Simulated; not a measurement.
# H4O4Pb4Br4, PBE: a self-consistent calculation at fixed positions

Program: an electronic-structure code (development build), plane waves with its own PAW datasets. The cell is strained, with displaced atoms. It was generated, and needn't be a real material.

## Input

Lengths are in Å, energies in eV and positions fractional. Keys for the starting density, mixing and convergence are left out.

```yaml
crystal:
  lattice:
    - [7.421595, 0.004557, -0.003805]
    - [0.002521, 4.104821, -0.001102]
    - [-0.005159, -0.0027, 10.055861]
  atoms:
    - { symbol: H, position: [0.291081, 0.260927, 0.383349] }
    - { symbol: H, position: [0.203998, 0.742275, 0.887651] }
    - { symbol: H, position: [0.800004, 0.244632, 0.108835] }
    - { symbol: H, position: [0.698629, 0.758502, 0.613721] }
    - { symbol: O, position: [0.384509, 0.249561, 0.459329] }
    - { symbol: O, position: [0.12171, 0.737975, 0.954473] }
    - { symbol: O, position: [0.883078, 0.25526, 0.034893] }
    - { symbol: O, position: [0.626065, 0.761742, 0.539185] }
    - { symbol: Pb, position: [0.191526, 0.248975, 0.090052] }
    - { symbol: Pb, position: [0.30187, 0.737174, 0.581511] }
    - { symbol: Pb, position: [0.69796, 0.250751, 0.420259] }
    - { symbol: Pb, position: [0.802575, 0.761639, 0.91655] }
    - { symbol: Br, position: [0.050775, 0.762222, 0.317837] }
    - { symbol: Br, position: [0.447393, 0.276854, 0.826665] }
    - { symbol: Br, position: [0.55536, 0.734265, 0.17764] }
    - { symbol: Br, position: [0.948812, 0.224332, 0.677596] }
kpoints:
  mp_grid: { grid: [3, 5, 2], shift: [0.0, 0.0, 0.5] }
magnetization:
  spin_polarized: false
scf:
  occupations: { method: fermi_dirac }
  lower_state_search: "off"
hamiltonian:
  pseudopotentials: { kind: paw }
  xc: pbe
basis:
  ecutwfc: 420
```

## Result

- Free energy: -61098.2398 eV per cell, -3818.6400 eV per atom (its zero depends on the PAW datasets)
- Energy extrapolated to zero smearing: -61098.2398 eV per cell
- Valence electrons: 112
- k-points at the start of the run: 15
- Spin: not polarised

Electrons near each atom are the smooth valence density's integral over a sphere (radii in Å: H 0.66, O 0.95, Pb 1.40, Br 1.40). The spheres may overlap, only waves up to 11 Å⁻¹ are summed, and the values aren't ionic charges.

| Atom | Electrons |
|---|---|
| H 1 | 0.90 |
| H 2 | 1.22 |
| H 3 | 1.05 |
| H 4 | 1.18 |
| O 5 | 5.76 |
| O 6 | 5.86 |
| O 7 | 5.82 |
| O 8 | 5.86 |
| Pb 9 | 11.80 |
| Pb 10 | 11.79 |
| Pb 11 | 11.83 |
| Pb 12 | 11.81 |
| Br 13 | 6.06 |
| Br 14 | 6.05 |
| Br 15 | 6.05 |
| Br 16 | 6.06 |

Long-wave Fourier components of the smooth valence density, as its integral over the cell times exp(-iG·r), in electrons:

| h k l | d, Å | Re | Im |
|---|---|---|---|
| 0 0 1 | 10.056 | -0.14 | -0.15 |
| 1 0 0 | 7.422 | 0.67 | 0.40 |
| 1 0 -1 | 5.974 | 20.8 | -0.03 |
| 1 0 1 | 5.968 | 19.8 | -0.20 |
| 0 0 2 | 5.028 | 28.1 | 0.21 |
| 1 0 -2 | 4.165 | 17.1 | 1.72 |
| 1 0 2 | 4.161 | -18.2 | 0.82 |
| 0 1 0 | 4.105 | -0.37 | 0.03 |
| 0 1 -1 | 3.801 | 9.79 | 0.10 |
| 0 1 1 | 3.800 | -10.9 | 0.22 |
| 2 0 0 | 3.711 | -16.2 | -0.75 |
| 1 1 0 | 3.594 | 1.57 | 1.65 |
| 1 -1 0 | 3.590 | 1.69 | 2.04 |
| 2 0 -1 | 3.482 | 13.9 | 0.08 |

This state isn't known to be the ground state.
